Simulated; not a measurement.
# Sn16Ru4Li4, PBE: a self-consistent calculation at fixed positions

Program: an electronic-structure code (development build), plane waves with its own PAW datasets. The cell is disordered. It was generated, and needn't be a real material.

## Input

Lengths are in Å, energies in eV and positions fractional. Keys for the starting density, mixing and convergence are left out.

```yaml
crystal:
  lattice:
    - [7.371136, 0.99802, 0.042714]
    - [0.414975, 7.647588, 0.35581]
    - [1.484879, -1.031802, 8.849655]
  atoms:
    - { symbol: Sn, position: [0.748099, 0.405221, 0.381587] }
    - { symbol: Sn, position: [0.127495, 0.757991, 0.80149] }
    - { symbol: Sn, position: [0.701913, 0.932721, 0.825449] }
    - { symbol: Sn, position: [0.795002, 0.281801, 0.852935] }
    - { symbol: Sn, position: [0.516928, 0.644512, 0.634067] }
    - { symbol: Sn, position: [0.533335, 0.692303, 0.281644] }
    - { symbol: Sn, position: [0.205202, 0.643501, 0.496362] }
    - { symbol: Sn, position: [0.350486, 0.000874, 0.181731] }
    - { symbol: Sn, position: [0.642159, 0.006387, 0.337686] }
    - { symbol: Sn, position: [0.842864, 0.670878, 0.058249] }
    - { symbol: Sn, position: [0.823273, 0.07046, 0.072669] }
    - { symbol: Sn, position: [0.274814, 0.529261, 0.181936] }
    - { symbol: Sn, position: [0.056846, 0.281649, 0.163238] }
    - { symbol: Sn, position: [0.829911, 0.74328, 0.479887] }
    - { symbol: Sn, position: [0.477637, 0.23807, 0.007655] }
    - { symbol: Sn, position: [0.112027, 0.245822, 0.64784] }
    - { symbol: Ru, position: [0.222458, 0.067076, 0.896406] }
    - { symbol: Ru, position: [0.037096, 0.857843, 0.240284] }
    - { symbol: Ru, position: [0.864093, 0.574916, 0.733083] }
    - { symbol: Ru, position: [0.811519, 0.108729, 0.56986] }
    - { symbol: Li, position: [0.452279, 0.241135, 0.712005] }
    - { symbol: Li, position: [0.312461, 0.957384, 0.479086] }
    - { symbol: Li, position: [0.408701, 0.313747, 0.43393] }
    - { symbol: Li, position: [0.154116, 0.431687, 0.903045] }
kpoints:
  mp_grid: { grid: [3, 3, 2], shift: [0.5, 0.0, 0.0] }
magnetization:
  spin_polarized: false
scf:
  occupations: { method: cold, width: 0.029 }
  lower_state_search: "off"
hamiltonian:
  pseudopotentials: { kind: paw }
  xc: pbe
basis:
  ecutwfc: 420
```

## Result

- Free energy: -120709.7204 eV per cell, -5029.5717 eV per atom (its zero depends on the PAW datasets)
- Energy extrapolated to zero smearing: -120709.7195 eV per cell
- Valence electrons: 300
- k-points at the start of the run: 10
- Spin: not polarised

Electrons near each atom are the smooth valence density's integral over a sphere (radii in Å: Sn 1.40, Ru 1.40, Li 1.40). The spheres may overlap, only waves up to 11 Å⁻¹ are summed, and the values aren't ionic charges.

| Atom | Electrons |
|---|---|
| Sn 1 | 12.38 |
| Sn 2 | 12.34 |
| Sn 3 | 12.38 |
| Sn 4 | 12.55 |
| Sn 5 | 12.33 |
| Sn 6 | 12.59 |
| Sn 7 | 12.44 |
| Sn 8 | 12.50 |
| Sn 9 | 12.58 |
| Sn 10 | 12.29 |
| Sn 11 | 12.61 |
| Sn 12 | 12.47 |
| Sn 13 | 12.46 |
| Sn 14 | 12.52 |
| Sn 15 | 12.61 |
| Sn 16 | 12.38 |
| Ru 17 | 15.00 |
| Ru 18 | 15.05 |
| Ru 19 | 15.16 |
| Ru 20 | 15.01 |
| Li 21 | 2.84 |
| Li 22 | 2.90 |
| Li 23 | 2.86 |
| Li 24 | 3.00 |

Long-wave Fourier components of the smooth valence density, as its integral over the cell times exp(-iG·r), in electrons:

| h k l | d, Å | Re | Im |
|---|---|---|---|
| 0 0 1 | 8.889 | 4.92 | -7.59 |
| 0 1 0 | 7.500 | 15.8 | 9.61 |
| 1 0 0 | 7.203 | 24.9 | 24.8 |
| 1 0 1 | 6.121 | -5.53 | 0.25 |
| 0 1 -1 | 6.008 | 10.1 | -18.7 |
| 1 1 0 | 5.806 | -3.14 | 6.48 |
| 0 1 1 | 5.491 | 31.0 | -31.3 |
| 1 0 -1 | 5.187 | 15.9 | -30.4 |
| 1 1 1 | 5.012 | -5.46 | -0.54 |
| 1 -1 0 | 4.744 | -2.58 | 4.05 |
| 1 1 -1 | 4.723 | -21.6 | 8.71 |
| 1 -1 1 | 4.511 | 10.9 | -25.0 |
| 0 0 2 | 4.444 | -19.4 | -8.50 |
| 1 0 2 | 4.102 | -22.0 | -1.86 |

This state isn't known to be the ground state.
